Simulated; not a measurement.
# Mg4Ge2O8, PBE: a self-consistent calculation at fixed positions

Program: an electronic-structure code (development build), plane waves with its own PAW datasets. The cell is disordered. It was generated, and needn't be a real material.

## Input

Lengths are in Å, energies in eV and positions fractional. Keys for the starting density, mixing and convergence are left out.

```yaml
crystal:
  lattice:
    - [5.514011, 0.00245, -0.473496]
    - [0.115818, 5.608336, -0.296083]
    - [0.18151, -0.112206, 4.70344]
  atoms:
    - { symbol: Mg, position: [0.492636, 0.174394, 0.006056] }
    - { symbol: Mg, position: [0.20296, 0.069417, 0.481727] }
    - { symbol: Mg, position: [0.692178, 0.028648, 0.503689] }
    - { symbol: Mg, position: [0.837441, 0.508749, 0.090995] }
    - { symbol: Ge, position: [0.917622, 0.972453, 0.038854] }
    - { symbol: Ge, position: [0.996882, 0.694199, 0.630893] }
    - { symbol: O, position: [0.107589, 0.252855, 0.89984] }
    - { symbol: O, position: [0.643109, 0.768952, 0.825958] }
    - { symbol: O, position: [0.275047, 0.448754, 0.725743] }
    - { symbol: O, position: [0.92234, 0.337335, 0.619399] }
    - { symbol: O, position: [0.460628, 0.721777, 0.355117] }
    - { symbol: O, position: [0.159995, 0.714232, 0.242746] }
    - { symbol: O, position: [0.259498, 0.860514, 0.90389] }
    - { symbol: O, position: [0.442404, 0.582999, 0.01245] }
kpoints:
  mp_grid: { grid: [3, 3, 4], shift: [0.0, 0.0, 0.5] }
magnetization:
  spin_polarized: false
scf:
  occupations: { method: fermi_dirac }
  lower_state_search: "off"
hamiltonian:
  pseudopotentials: { kind: paw }
  xc: pbe
basis:
  ecutwfc: 420
```

## Result

- Free energy: -20801.6886 eV per cell, -1485.8349 eV per atom (its zero depends on the PAW datasets)
- Energy extrapolated to zero smearing: -20801.5967 eV per cell
- Valence electrons: 116
- k-points at the start of the run: 18
- Spin: not polarised

Electrons near each atom are the smooth valence density's integral over a sphere (radii in Å: Mg 1.40, Ge 1.40, O 0.95). The spheres may overlap, only waves up to 11 Å⁻¹ are summed, and the values aren't ionic charges.

| Atom | Electrons |
|---|---|
| Mg 1 | 9.25 |
| Mg 2 | 9.29 |
| Mg 3 | 9.41 |
| Mg 4 | 9.22 |
| Ge 5 | 13.49 |
| Ge 6 | 13.43 |
| O 7 | 5.64 |
| O 8 | 5.57 |
| O 9 | 5.54 |
| O 10 | 5.62 |
| O 11 | 5.48 |
| O 12 | 5.59 |
| O 13 | 5.62 |
| O 14 | 5.46 |

Long-wave Fourier components of the smooth valence density, as the integral over the cell of the density times exp(-iG·r), in electrons:

| h k l | d, Å | Re | Im |
|---|---|---|---|
| 0 1 0 | 5.600 | 8.80 | 12.3 |
| 1 0 0 | 5.527 | 15.1 | -2.16 |
| 0 0 1 | 4.690 | 10.6 | 9.85 |
| 1 1 0 | 3.978 | -0.83 | 5.74 |
| 1 -1 0 | 3.891 | -0.33 | -1.15 |
| 0 1 -1 | 3.735 | -5.18 | 1.19 |
| 1 0 -1 | 3.659 | -7.89 | -2.97 |
| 1 0 1 | 3.499 | -2.13 | 9.47 |
| 0 1 1 | 3.470 | -0.90 | -6.23 |
| 1 1 -1 | 3.170 | 11.8 | 10.4 |
| 1 -1 1 | 3.024 | 6.68 | -0.03 |
| 1 -1 -1 | 2.966 | 13.0 | -5.51 |
| 1 1 1 | 2.913 | 2.62 | -11.2 |
| 0 2 0 | 2.800 | 2.23 | -11.9 |

This state isn't known to be the ground state.
